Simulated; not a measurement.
# Y4HgAs2, a composed functional: a self-consistent calculation at fixed positions

Program: an electronic-structure code (development build), plane waves with its own PAW datasets. The cell is a known structure type with other elements put in, then strained and with its atoms displaced. It was generated, and needn't be a real material.

## Input

Lengths are in Å, energies in eV and positions fractional. Keys for the starting density, mixing and convergence are left out.

```yaml
crystal:
  lattice:
    - [5.526886, -0.014807, 0.045701]
    - [-2.776266, 4.737664, -0.067856]
    - [-2.694863, 1.501311, 8.640329]
  atoms:
    - { symbol: "Y", position: [0.195799, 0.795156, 0.622505] }
    - { symbol: "Y", position: [0.789408, 0.203132, 0.378615] }
    - { symbol: "Y", position: [0.406261, 0.618612, 0.183234] }
    - { symbol: "Y", position: [0.6081, 0.396995, 0.823127] }
    - { symbol: Hg, position: [0.986138, 0.999999, 0.99322] }
    - { symbol: As, position: [0.080722, 0.90956, 0.255571] }
    - { symbol: As, position: [0.904224, 0.089682, 0.723816] }
kpoints:
  mp_grid: { grid: [4, 4, 2], shift: [0.5, 0.0, 0.5] }
magnetization:
  spin_polarized: false
scf:
  occupations: { method: fermi_dirac, width: 0.0794 }
  lower_state_search: "off"
hamiltonian:
  pseudopotentials: { kind: paw }
  xc: { exchange: { b88: 0.63, rpbe: 0.37 }, correlation: pbe }
basis:
  ecutwfc: 420
```

## Result

- Free energy: -39015.3463 eV per cell, -5573.6209 eV per atom (its zero depends on the PAW datasets)
- Energy extrapolated to zero smearing: -39015.2492 eV per cell
- Valence electrons: 94
- k-points at the start of the run: 16
- Spin: not polarised

Electrons near each atom are the smooth valence density's integral over a sphere (radii in Å: Y 1.40, Hg 1.40, As 1.40). The spheres may overlap, only waves up to 11 Å⁻¹ are summed, and the values aren't ionic charges.

| Atom | Electrons |
|---|---|
| Y 1 | 8.75 |
| Y 2 | 8.76 |
| Y 3 | 8.73 |
| Y 4 | 8.72 |
| Hg 5 | 18.90 |
| As 6 | 14.21 |
| As 7 | 14.18 |

Long-wave Fourier components of the smooth valence density, as its integral over the cell times exp(-iG·r), in electrons:

| h k l | d, Å | Re | Im |
|---|---|---|---|
| 0 0 1 | 8.676 | 10.1 | 0.50 |
| 1 0 0 | 4.687 | 29.5 | 3.19 |
| 1 -1 -1 | 4.684 | 28.9 | 0.17 |
| 0 1 0 | 4.669 | 29.9 | 0.67 |
| 1 -1 0 | 4.524 | 17.8 | 1.38 |
| 1 0 -1 | 4.464 | 16.7 | -0.25 |
| 0 1 1 | 4.418 | 17.8 | 1.14 |
| 0 0 2 | 4.338 | -16.5 | -1.37 |
| 0 1 -1 | 3.861 | -5.35 | 0.69 |
| 1 0 1 | 3.851 | -4.86 | 1.37 |
| 1 -1 -2 | 3.810 | -4.09 | 1.06 |
| 1 -1 1 | 3.565 | 17.3 | -0.21 |
| 1 0 -2 | 3.505 | 16.7 | 2.30 |
| 0 1 2 | 3.468 | 16.7 | -2.64 |

This state isn't known to be the ground state.
